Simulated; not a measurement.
# Ga4Hf4, r2SCAN +U: a self-consistent calculation at fixed positions

Program: an electronic-structure code (development build), plane waves with its own PAW datasets. The cell is a known structure type with other elements put in, at an estimated volume. It was generated, and needn't be a real material.

## Input

Lengths are in Å, energies in eV and positions fractional. Keys for the starting density, mixing and convergence are left out.

```yaml
crystal:
  lattice:
    - [5.282357, 0.0, 0.0]
    - [0.0, 5.282357, 0.0]
    - [0.0, 0.0, 5.282357]
  atoms:
    - { symbol: Ga, position: [0.845, 0.845, 0.845] }
    - { symbol: Ga, position: [0.655, 0.155, 0.345] }
    - { symbol: Ga, position: [0.345, 0.655, 0.155] }
    - { symbol: Ga, position: [0.155, 0.345, 0.655] }
    - { symbol: Hf, position: [0.155, 0.155, 0.155] }
    - { symbol: Hf, position: [0.345, 0.845, 0.655] }
    - { symbol: Hf, position: [0.655, 0.345, 0.845] }
    - { symbol: Hf, position: [0.845, 0.655, 0.345] }
kpoints:
  mp_grid: { grid: [4, 4, 4], shift: [0.5, 0.5, 0.5] }
magnetization:
  spin_polarized: false
scf:
  occupations: { method: fermi_dirac }
  lower_state_search: "off"
hamiltonian:
  pseudopotentials: { kind: paw }
  xc: r2scan
  hubbard:
    projectors: all-electron-ortho-atomic
    sites: [{ species: Hf, l: d, u_eff: 5.56 }]
basis:
  ecutwfc: 500
```

## Result

- Free energy: -78072.4052 eV per cell, -9759.0507 eV per atom (its zero depends on the PAW datasets)
- Energy extrapolated to zero smearing: -78072.3214 eV per cell
- Valence electrons: 156
- k-points at the start of the run: 4
- Spin: not polarised

Electrons near each atom are the smooth valence density's integral over a sphere (radii in Å: Ga 1.40, Hf 1.40). The spheres may overlap, only waves up to 11 Å⁻¹ are summed, and the values aren't ionic charges.

| Atom | Electrons |
|---|---|
| Ga 1 | 12.33 |
| Ga 2 | 12.33 |
| Ga 3 | 12.33 |
| Ga 4 | 12.33 |
| Hf 5 | 23.87 |
| Hf 6 | 23.87 |
| Hf 7 | 23.87 |
| Hf 8 | 23.87 |

Eigenvalues of the Hubbard occupation matrices (for one spin):

- Hf 5 5d: 0.19 0.24 0.24 0.38 0.38
- Hf 6 5d: 0.19 0.24 0.24 0.38 0.38
- Hf 7 5d: 0.19 0.24 0.24 0.38 0.38
- Hf 8 5d: 0.19 0.24 0.24 0.38 0.38

Long-wave Fourier components of the smooth valence density, as its integral over the cell times exp(-iG·r), in electrons:

| h k l | d, Å | Re | Im |
|---|---|---|---|
| 0 1 1 | 3.735 | 0.00 | -17.7 |
| 0 1 -1 | 3.735 | 0.00 | -17.7 |
| 1 0 1 | 3.735 | 0.00 | -17.7 |
| 1 0 -1 | 3.735 | 0.00 | 17.7 |
| 1 1 0 | 3.735 | 0.00 | -17.7 |
| 1 -1 0 | 3.735 | 0.00 | -17.7 |
| 1 1 1 | 3.050 | 19.0 | 18.7 |
| 1 1 -1 | 3.050 | 19.0 | -18.7 |
| 1 -1 1 | 3.050 | 19.0 | -18.7 |
| 1 -1 -1 | 3.050 | 19.0 | 18.7 |
| 0 0 2 | 2.641 | -35.6 | 0.00 |
| 0 2 0 | 2.641 | -35.6 | 0.00 |
| 2 0 0 | 2.641 | -35.6 | 0.00 |
| 0 1 2 | 2.362 | 0.00 | -13.6 |

This state isn't known to be the ground state.
